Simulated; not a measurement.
# Li2Ta2Si2O10, a composed functional: a self-consistent calculation at fixed positions

Program: an electronic-structure code (development build), plane waves with its own PAW datasets. The cell is a known structure type with other elements put in, at an estimated volume. It was generated, and needn't be a real material.

## Input

Lengths are in Å, energies in eV and positions fractional. Keys for the starting density, mixing and convergence are left out.

```yaml
crystal:
  lattice:
    - [3.815868, 4.088563, 0.0]
    - [3.815868, -4.088563, 0.0]
    - [3.720397, 0.0, -6.563758]
  atoms:
    - { symbol: Li, position: [0.3128, 0.6872, 0.25] }
    - { symbol: Li, position: [0.6872, 0.3128, 0.75] }
    - { symbol: Ta, position: [0.0, 0.0, 0.0] }
    - { symbol: Ta, position: [0.0, 0.0, 0.5] }
    - { symbol: Si, position: [0.36046, 0.63954, 0.75] }
    - { symbol: Si, position: [0.63954, 0.36046, 0.25] }
    - { symbol: O, position: [0.0673, 0.9327, 0.25] }
    - { symbol: O, position: [0.9327, 0.0673, 0.75] }
    - { symbol: O, position: [0.6976, 0.7006, 0.1495] }
    - { symbol: O, position: [0.2994, 0.3024, 0.3505] }
    - { symbol: O, position: [0.3024, 0.2994, 0.8505] }
    - { symbol: O, position: [0.7006, 0.6976, 0.6495] }
    - { symbol: O, position: [0.2377, 0.7639, 0.94] }
    - { symbol: O, position: [0.2361, 0.7623, 0.56] }
    - { symbol: O, position: [0.7623, 0.2361, 0.06] }
    - { symbol: O, position: [0.7639, 0.2377, 0.44] }
kpoints:
  mp_grid: { grid: [4, 4, 3], shift: [0.0, 0.0, 0.0] }
magnetization:
  spin_polarized: false
scf:
  occupations: { method: tetrahedron }
  lower_state_search: "off"
hamiltonian:
  pseudopotentials: { kind: paw }
  xc: { exchange: { slater: 0.36, rpbe: 0.64 }, correlation: pbe }
basis:
  ecutwfc: 420
```

## Result

- Free energy: -26922.2308 eV per cell, -1682.6394 eV per atom (its zero depends on the PAW datasets)
- Valence electrons: 100
- k-points at the start of the run: 17
- Spin: not polarised

Electrons near each atom are the smooth valence density's integral over a sphere (radii in Å: Li 1.40, Ta 1.40, Si 1.40, O 0.95). The spheres may overlap, only waves up to 11 Å⁻¹ are summed, and the values aren't ionic charges.

| Atom | Electrons |
|---|---|
| Li 1 | 3.14 |
| Li 2 | 3.14 |
| Ta 3 | 11.84 |
| Ta 4 | 11.84 |
| Si 5 | 5.26 |
| Si 6 | 5.26 |
| O 7 | 5.79 |
| O 8 | 5.79 |
| O 9 | 5.78 |
| O 10 | 5.78 |
| O 11 | 5.78 |
| O 12 | 5.78 |
| O 13 | 5.76 |
| O 14 | 5.76 |
| O 15 | 5.76 |
| O 16 | 5.76 |

Long-wave Fourier components of the smooth valence density, as its integral over the cell times exp(-iG·r), in electrons:

| h k l | d, Å | Re | Im |
|---|---|---|---|
| 0 1 0 | 5.154 | 19.6 | 0.00 |
| 1 0 0 | 5.154 | 19.6 | 0.00 |
| 0 1 1 | 5.115 | -2.46 | 0.00 |
| 1 0 1 | 5.115 | 2.46 | 0.00 |
| 1 -1 0 | 4.089 | 20.6 | 0.00 |
| 1 -1 1 | 3.470 | -5.45 | 0.00 |
| 1 -1 -1 | 3.470 | 5.45 | 0.00 |
| 0 1 -1 | 3.461 | 1.52 | 0.00 |
| 1 0 -1 | 3.461 | -1.52 | 0.00 |
| 0 1 2 | 3.425 | 29.2 | 0.00 |
| 1 0 2 | 3.425 | 29.2 | 0.00 |
| 1 1 0 | 3.320 | 33.5 | 0.00 |
| 0 0 2 | 3.282 | 6.43 | 0.00 |
| 1 1 2 | 3.278 | 6.12 | 0.00 |

This state isn't known to be the ground state.
